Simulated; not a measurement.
# Ni2InSc, PBE: a self-consistent calculation at fixed positions

Program: an electronic-structure code (development build), plane waves with its own PAW datasets. The cell is a known structure type with other elements put in, then strained and with its atoms displaced. It was generated, and needn't be a real material.

## Input

Lengths are in Å, energies in eV and positions fractional. Keys for the starting density, mixing and convergence are left out.

```yaml
crystal:
  lattice:
    - [0.06191, 3.044482, 3.113491]
    - [3.12218, -0.074337, 3.249738]
    - [3.098277, 3.156826, -0.050434]
  atoms:
    - { symbol: Ni, position: [0.200646, 0.222582, 0.368812] }
    - { symbol: Ni, position: [0.671658, 0.786337, 0.765452] }
    - { symbol: In, position: [0.98751, 0.950595, 0.015679] }
    - { symbol: Sc, position: [0.479488, 0.503589, 0.514098] }
kpoints:
  mp_grid: { grid: [5, 5, 5], shift: [0.5, 0.5, 0.0] }
magnetization:
  spin_polarized: false
scf:
  occupations: { method: fermi_dirac }
  lower_state_search: "off"
hamiltonian:
  pseudopotentials: { kind: paw }
  xc: pbe
basis:
  ecutwfc: 420
```

## Result

- Free energy: -19414.2929 eV per cell, -4853.5732 eV per atom (its zero depends on the PAW datasets)
- Energy extrapolated to zero smearing: -19414.2499 eV per cell
- Valence electrons: 60
- k-points at the start of the run: 63
- Spin: not polarised

Electrons near each atom are the smooth valence density's integral over a sphere (radii in Å: Ni 1.38, In 1.40, Sc 1.40). The spheres may overlap, only waves up to 11 Å⁻¹ are summed, and the values aren't ionic charges.

| Atom | Electrons |
|---|---|
| Ni 1 | 17.71 |
| Ni 2 | 17.71 |
| In 3 | 11.79 |
| Sc 4 | 9.78 |

Long-wave Fourier components of the smooth valence density, as the integral over the cell of the density times exp(-iG·r), in electrons:

| h k l | d, Å | Re | Im |
|---|---|---|---|
| 0 1 0 | 3.712 | 7.01 | 2.73 |
| 0 0 1 | 3.676 | -7.23 | 3.68 |
| 1 1 1 | 3.602 | 7.42 | 2.07 |
| 1 0 0 | 3.507 | -1.00 | -1.29 |
| 1 1 0 | 3.202 | -12.0 | -6.48 |
| 1 0 1 | 3.134 | -11.0 | 0.63 |
| 0 1 1 | 3.078 | -10.7 | 12.9 |
| 0 1 -1 | 2.309 | 28.7 | 10.3 |
| 1 2 1 | 2.251 | 32.1 | 1.36 |
| 1 1 2 | 2.211 | 27.2 | -8.10 |
| 1 0 -1 | 2.189 | 24.6 | 18.0 |
| 1 -1 0 | 2.181 | 29.2 | 8.41 |
| 2 1 1 | 2.176 | 29.4 | 9.93 |
| 1 2 0 | 1.965 | -6.34 | 0.51 |

This state isn't known to be the ground state. Spin polarisation was switched off, and a magnetic state may lie much lower.
